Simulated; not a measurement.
# O6Ti2La2, PBE +U: a self-consistent calculation at fixed positions

Program: an electronic-structure code (development build), plane waves with its own PAW datasets. The cell matches entry 4124868 of the Crystallography Open Database, at 0.975 times its volume per atom. It carries a charge of -1 e.

## Input

Lengths are in Å, energies in eV and positions fractional. Keys for the starting density, mixing and convergence are left out.

```yaml
crystal:
  lattice:
    - [3.8872569, 0.0, 3.8872569]
    - [0.0, 3.8872569, 0.0]
    - [3.8872569, 0.0, -3.8872569]
  atoms:
    - { symbol: O, position: [0.25, 0.5, 0.25] }
    - { symbol: O, position: [0.75, 0.5, 0.75] }
    - { symbol: O, position: [0.25, 0.5, 0.75] }
    - { symbol: O, position: [0.75, 0.5, 0.25] }
    - { symbol: O, position: [0.0, 0.0, 0.5] }
    - { symbol: O, position: [0.5, 0.0, 0.0] }
    - { symbol: Ti, position: [0.0, 0.5, 0.5], spin: 1.0 }
    - { symbol: Ti, position: [0.5, 0.5, 0.0], spin: 1.0 }
    - { symbol: La, position: [0.0, 0.0, 0.0] }
    - { symbol: La, position: [0.5, 0.0, 0.5] }
kpoints:
  mp_grid: { grid: [4, 5, 4], shift: [0.5, 0.5, 0.5] }
magnetization:
  spin_polarized: true
scf:
  occupations: { method: fermi_dirac }
hamiltonian:
  pseudopotentials: { kind: paw }
  xc: pbe
  hubbard:
    projectors: all-electron-ortho-atomic
    sites: [{ species: Ti, l: d, u: 6.23, j: 0.44 }]
total_charge: -1
basis:
  ecutwfc: 420
```

## Result

- Free energy: -20895.3988 eV per cell, -2089.5399 eV per atom (its zero depends on the PAW datasets)
- Energy extrapolated to zero smearing: -20895.3363 eV per cell
- Valence electrons: 83
- k-points at the start of the run: 40 (the crystal's symmetry wasn't imposed)
- Spin: collinear
- Total spin moment of the cell: about 2.3 μB

Electrons near each atom are the smooth valence density's integral over a sphere (radii in Å: O 0.95, Ti 1.40, La 1.40). The spheres may overlap, only waves up to 11 Å⁻¹ are summed, and the values aren't ionic charges. The spin moments are the program's own, from other spheres that don't overlap.

| Atom | Electrons | Spin moment, μB |
|---|---|---|
| O 1 | 5.83 | -0.01 |
| O 2 | 5.83 | -0.01 |
| O 3 | 5.82 | 0.01 |
| O 4 | 5.82 | 0.01 |
| O 5 | 5.83 | -0.01 |
| O 6 | 5.83 | -0.01 |
| Ti 7 | 12.38 | 0.70 |
| Ti 8 | 12.38 | 0.70 |
| La 9 | 8.31 | 0.07 |
| La 10 | 8.31 | 0.07 |

Long-wave Fourier components of the smooth valence density, as the integral over the cell of the density times exp(-iG·r), in electrons:

| h k l | d, Å | Re | Im |
|---|---|---|---|
| 1 0 1 | 3.887 | -15.9 | 0.00 |
| 1 0 -1 | 3.887 | -16.0 | 0.00 |
| 0 1 0 | 3.887 | -16.0 | 0.00 |
| 0 1 1 | 3.174 | 0.07 | 0.00 |
| 0 1 -1 | 3.174 | -0.07 | 0.00 |
| 1 1 0 | 3.174 | 0.07 | 0.00 |
| 1 -1 0 | 3.174 | -0.07 | 0.00 |
| 0 0 2 | 2.749 | 11.9 | 0.00 |
| 1 1 1 | 2.749 | 11.9 | 0.00 |
| 1 1 -1 | 2.749 | 11.9 | 0.00 |
| 1 -1 1 | 2.749 | 11.9 | 0.00 |
| 1 -1 -1 | 2.749 | 11.9 | 0.00 |
| 2 0 0 | 2.749 | 11.9 | 0.00 |
| 0 1 2 | 2.244 | 14.4 | 0.00 |

This state isn't known to be the ground state.
